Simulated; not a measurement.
# F4AsB, a composed functional: a self-consistent calculation at fixed positions

Program: an electronic-structure code (development build), plane waves with its own PAW datasets. The cell is a known structure type with other elements put in, then strained and with its atoms displaced. It was generated, and needn't be a real material.

## Input

Lengths are in Å, energies in eV and positions fractional. Keys for the starting density, mixing and convergence are left out.

```yaml
crystal:
  lattice:
    - [0.007469, 4.752526, -0.057567]
    - [4.701569, 0.007469, -0.039904]
    - [2.384962, 2.423916, -3.671702]
  atoms:
    - { symbol: F, position: [0.386605, 0.286646, 0.768799] }
    - { symbol: F, position: [0.699007, 0.131857, 0.255573] }
    - { symbol: F, position: [0.856131, 0.985171, 0.743007] }
    - { symbol: F, position: [0.017583, 0.588605, 0.260885] }
    - { symbol: As, position: [0.992656, 0.03814, 0.978491] }
    - { symbol: B, position: [0.701591, 0.239036, 0.50584] }
kpoints:
  mp_grid: { grid: [5, 5, 5], shift: [0.5, 0.5, 0.0] }
magnetization:
  spin_polarized: false
scf:
  occupations: { method: cold, width: 0.1539 }
  lower_state_search: "off"
hamiltonian:
  pseudopotentials: { kind: paw }
  xc:
    exchange: { pbe: { weight: 1.0, kappa: 1.116, mu: 0.2685 } }
    correlation: pbe
basis:
  ecutwfc: 420
```

## Result

- Free energy: -8288.2814 eV per cell, -1381.3802 eV per atom (its zero depends on the PAW datasets)
- Energy extrapolated to zero smearing: -8288.2822 eV per cell
- Valence electrons: 46
- k-points at the start of the run: 63
- Spin: not polarised

Electrons near each atom are the smooth valence density's integral over a sphere (radii in Å: F 0.96, As 1.40, B 1.15). The spheres may overlap, only waves up to 11 Å⁻¹ are summed, and the values aren't ionic charges.

| Atom | Electrons |
|---|---|
| F 1 | 6.92 |
| F 2 | 6.93 |
| F 3 | 6.86 |
| F 4 | 6.77 |
| As 5 | 16.52 |
| B 6 | 3.47 |

Long-wave Fourier components of the smooth valence density, as its integral over the cell times exp(-iG·r), in electrons:

| h k l | d, Å | Re | Im |
|---|---|---|---|
| 1 0 1 | 4.018 | 14.9 | -5.22 |
| 0 1 1 | 3.974 | 15.2 | 5.42 |
| 1 0 0 | 3.930 | 14.3 | 7.83 |
| 0 1 0 | 3.913 | 14.7 | -10.7 |
| 0 0 1 | 3.622 | 9.24 | 1.61 |
| 1 1 1 | 3.347 | 7.97 | 1.05 |
| 1 -1 0 | 3.337 | 7.01 | 3.31 |
| 1 1 2 | 2.494 | 9.22 | -15.5 |
| 1 -1 1 | 2.460 | 8.58 | 18.9 |
| 1 -1 -1 | 2.448 | 10.9 | -14.6 |
| 1 1 0 | 2.423 | 7.95 | 13.9 |
| 2 0 1 | 2.376 | -4.10 | 1.63 |
| 0 2 1 | 2.350 | -3.94 | -3.21 |
| 1 0 2 | 2.174 | 5.62 | -1.80 |

This state isn't known to be the ground state.
